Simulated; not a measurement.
# ReV3, a composed functional: a self-consistent calculation at fixed positions

Program: an electronic-structure code (development build), plane waves with its own PAW datasets. The cell is a known structure type with other elements put in, at an estimated volume. It was generated, and needn't be a real material.

## Input

Lengths are in Å, energies in eV and positions fractional. Keys for the starting density, mixing and convergence are left out.

```yaml
crystal:
  lattice:
    - [4.748652, 0.0, 0.0]
    - [0.0, 4.748652, 0.0]
    - [0.0, 0.0, 4.748652]
  atoms:
    - { symbol: Re, position: [0.0, 0.0, 0.0] }
    - { symbol: V, position: [0.5, 0.0, 0.5] }
    - { symbol: V, position: [0.0, 0.5, 0.5] }
    - { symbol: V, position: [0.5, 0.5, 0.0] }
kpoints:
  mp_grid: { grid: [4, 4, 4], shift: [0.0, 0.0, 0.0] }
magnetization:
  spin_polarized: false
scf:
  occupations: { method: fermi_dirac }
  lower_state_search: "off"
hamiltonian:
  pseudopotentials: { kind: paw }
  xc: { exchange: rpbe, correlation: pbe }
basis:
  ecutwfc: 420
```

## Result

- Free energy: -19622.0856 eV per cell, -4905.5214 eV per atom (its zero depends on the PAW datasets)
- Energy extrapolated to zero smearing: -19621.8459 eV per cell
- Valence electrons: 54
- k-points at the start of the run: 10
- Spin: not polarised

Electrons near each atom are the smooth valence density's integral over a sphere (radii in Å: Re 1.40, V 1.40). The spheres may overlap, only waves up to 11 Å⁻¹ are summed, and the values aren't ionic charges.

| Atom | Electrons |
|---|---|
| Re 1 | 12.91 |
| V 2 | 11.43 |
| V 3 | 11.43 |
| V 4 | 11.43 |

Long-wave Fourier components of the smooth valence density, as its integral over the cell times exp(-iG·r), in electrons:

| h k l | d, Å | Re | Im |
|---|---|---|---|
| 0 0 1 | 4.749 | 1.02 | 0.00 |
| 0 1 0 | 4.749 | 1.02 | 0.00 |
| 1 0 0 | 4.749 | 1.02 | 0.00 |
| 0 1 1 | 3.358 | 0.21 | 0.00 |
| 0 1 -1 | 3.358 | 0.21 | 0.00 |
| 1 0 1 | 3.358 | 0.21 | 0.00 |
| 1 0 -1 | 3.358 | 0.21 | 0.00 |
| 1 1 0 | 3.358 | 0.21 | 0.00 |
| 1 -1 0 | 3.358 | 0.21 | 0.00 |
| 1 1 1 | 2.742 | 30.2 | 0.00 |
| 1 1 -1 | 2.742 | 30.2 | 0.00 |
| 1 -1 1 | 2.742 | 30.2 | 0.00 |
| 1 -1 -1 | 2.742 | 30.2 | 0.00 |
| 0 0 2 | 2.374 | 26.3 | 0.00 |

This state isn't known to be the ground state.
